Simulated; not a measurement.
# Hg8F4Cl4, r2SCAN: a self-consistent calculation at fixed positions

Program: an electronic-structure code (development build), plane waves with its own PAW datasets. The cell is a known structure type with other elements put in, at an estimated volume. It was generated, and needn't be a real material.

## Input

Lengths are in Å, energies in eV and positions fractional. Keys for the starting density, mixing and convergence are left out.

```yaml
crystal:
  lattice:
    - [0.0, 5.948414, 0.0]
    - [2.105578, -2.974207, 5.598945]
    - [7.706291, 0.0, -5.598945]
  atoms:
    - { symbol: Hg, position: [0.5, 0.5, 0.5] }
    - { symbol: Hg, position: [0.0, 0.5, 0.0] }
    - { symbol: Hg, position: [0.594, 0.0, 0.75] }
    - { symbol: Hg, position: [0.406, 0.0, 0.25] }
    - { symbol: F, position: [0.738, 0.164, 0.964] }
    - { symbol: F, position: [0.574, 0.836, 0.536] }
    - { symbol: F, position: [0.262, 0.836, 0.036] }
    - { symbol: F, position: [0.426, 0.164, 0.464] }
    - { symbol: Cl, position: [0.47, 0.376, 0.146] }
    - { symbol: Cl, position: [0.094, 0.624, 0.354] }
    - { symbol: Cl, position: [0.53, 0.624, 0.854] }
    - { symbol: Cl, position: [0.906, 0.376, 0.646] }
    - { symbol: Hg, position: [0.244, 0.094, 0.894] }
    - { symbol: Hg, position: [0.15, 0.906, 0.606] }
    - { symbol: Hg, position: [0.756, 0.906, 0.106] }
    - { symbol: Hg, position: [0.85, 0.094, 0.394] }
kpoints:
  mp_grid: { grid: [4, 3, 2], shift: [0.0, 0.5, 0.0] }
magnetization:
  spin_polarized: false
scf:
  occupations: { method: fermi_dirac }
  lower_state_search: "off"
hamiltonian:
  pseudopotentials: { kind: paw }
  xc: r2scan
basis:
  ecutwfc: 500
```

## Result

- Free energy: -118191.8432 eV per cell, -7386.9902 eV per atom (its zero depends on the PAW datasets)
- Energy extrapolated to zero smearing: -118191.7765 eV per cell
- Valence electrons: 216
- k-points at the start of the run: 14
- Spin: not polarised

Electrons near each atom are the smooth valence density's integral over a sphere (radii in Å: Hg 1.40, F 0.96, Cl 1.28). The spheres may overlap, only waves up to 11 Å⁻¹ are summed, and the values aren't ionic charges.

| Atom | Electrons |
|---|---|
| Hg 1 | 18.60 |
| Hg 2 | 18.60 |
| Hg 3 | 18.76 |
| Hg 4 | 18.76 |
| F 5 | 6.78 |
| F 6 | 6.78 |
| F 7 | 6.78 |
| F 8 | 6.78 |
| Cl 9 | 6.20 |
| Cl 10 | 6.21 |
| Cl 11 | 6.20 |
| Cl 12 | 6.21 |
| Hg 13 | 18.58 |
| Hg 14 | 18.58 |
| Hg 15 | 18.58 |
| Hg 16 | 18.58 |

Long-wave Fourier components of the smooth valence density, as its integral over the cell times exp(-iG·r), in electrons:

| h k l | d, Å | Re | Im |
|---|---|---|---|
| 0 1 0 | 5.767 | 54.4 | 0.00 |
| 1 0 0 | 5.287 | -21.0 | 0.00 |
| 1 -1 0 | 5.287 | -21.0 | 0.00 |
| 1 0 -1 | 4.844 | 8.62 | 0.00 |
| 1 -1 1 | 4.844 | -8.61 | 0.00 |
| 0 0 2 | 4.592 | 32.0 | 0.00 |
| 1 0 1 | 4.358 | 24.2 | 0.00 |
| 1 -1 -1 | 4.358 | -24.2 | 0.00 |
| 0 1 -2 | 4.172 | -63.3 | 0.00 |
| 1 0 -2 | 3.697 | 12.5 | 0.00 |
| 1 -1 2 | 3.697 | 12.5 | 0.00 |
| 1 1 -1 | 3.284 | -51.8 | 0.00 |
| 1 -2 1 | 3.284 | 51.8 | 0.00 |
| 1 0 2 | 3.275 | 21.6 | 0.00 |

This state isn't known to be the ground state.
